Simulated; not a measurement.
# Ba2Fe2P2F2, r2SCAN: a self-consistent calculation at fixed positions

Program: an electronic-structure code (development build), plane waves with its own PAW datasets. The cell is a known structure type with other elements put in, then strained and with its atoms displaced. It was generated, and needn't be a real material.

## Input

Lengths are in Å, energies in eV and positions fractional. Keys for the starting density, mixing and convergence are left out.

```yaml
crystal:
  lattice:
    - [4.196104, -0.152284, 0.156774]
    - [-0.152284, 4.231909, 0.083788]
    - [0.356517, 0.190542, 9.362031]
  atoms:
    - { symbol: Ba, position: [0.233946, 0.246867, 0.337751] }
    - { symbol: Ba, position: [0.757791, 0.730632, 0.668118] }
    - { symbol: Fe, position: [0.251778, 0.740097, 0.995076], spin: 0.0 }
    - { symbol: Fe, position: [0.746477, 0.247994, 0.006237], spin: 0.11 }
    - { symbol: P, position: [0.758829, 0.762808, 0.139038] }
    - { symbol: P, position: [0.257128, 0.237577, 0.852051] }
    - { symbol: F, position: [0.259687, 0.749313, 0.499959] }
    - { symbol: F, position: [0.748849, 0.244823, 0.492917] }
kpoints:
  mp_grid: { grid: [4, 4, 2], shift: [0.0, 0.5, 0.5] }
magnetization:
  spin_polarized: true
scf:
  occupations: { method: fermi_dirac }
  lower_state_search: "off"
hamiltonian:
  pseudopotentials: { kind: paw }
  xc: r2scan
basis:
  ecutwfc: 500
```

## Result

- Free energy: -24048.1265 eV per cell, -3006.0158 eV per atom (its zero depends on the PAW datasets)
- Valence electrons: 76
- Spin: collinear
- Total spin moment of the cell: about 0.0 μB

Electrons near each atom are the smooth valence density's integral over a sphere (radii in Å: Ba 1.40, Fe 1.40, P 1.39, F 0.96). The spheres may overlap, only waves up to 11 Å⁻¹ are summed, and the values aren't ionic charges. The spin moments are the program's own, from other spheres that don't overlap.

| Atom | Electrons | Spin moment, μB |
|---|---|---|
| Ba 1 | 7.38 | 0.00 |
| Ba 2 | 7.36 | 0.00 |
| Fe 3 | 15.35 | 2.97 |
| Fe 4 | 15.36 | -2.95 |
| P 5 | 4.62 | 0.00 |
| P 6 | 4.56 | 0.00 |
| F 7 | 6.75 | 0.00 |
| F 8 | 6.75 | 0.00 |

Long-wave Fourier components of the smooth valence density, as its integral over the cell times exp(-iG·r), in electrons:

| h k l | d, Å | Re | Im |
|---|---|---|---|
| 0 0 1 | 9.335 | 13.8 | -0.10 |
| 0 0 2 | 4.668 | 32.6 | 0.50 |
| 0 1 0 | 4.221 | -0.55 | -0.07 |
| 1 0 0 | 4.178 | -0.05 | 0.02 |
| 1 0 1 | 3.929 | -3.40 | -0.16 |
| 0 1 1 | 3.911 | -5.66 | -0.38 |
| 0 1 -1 | 3.783 | 4.92 | 0.90 |
| 1 0 -1 | 3.708 | 2.47 | 0.66 |
| 1 0 2 | 3.241 | 11.1 | -0.06 |
| 0 1 2 | 3.202 | 9.32 | 0.44 |
| 0 0 3 | 3.112 | 15.5 | -1.73 |
| 1 -1 0 | 3.087 | -23.3 | 0.73 |
| 0 1 -2 | 3.064 | -9.04 | -0.37 |
| 1 0 -2 | 3.000 | -11.5 | -0.04 |

This state isn't known to be the ground state.
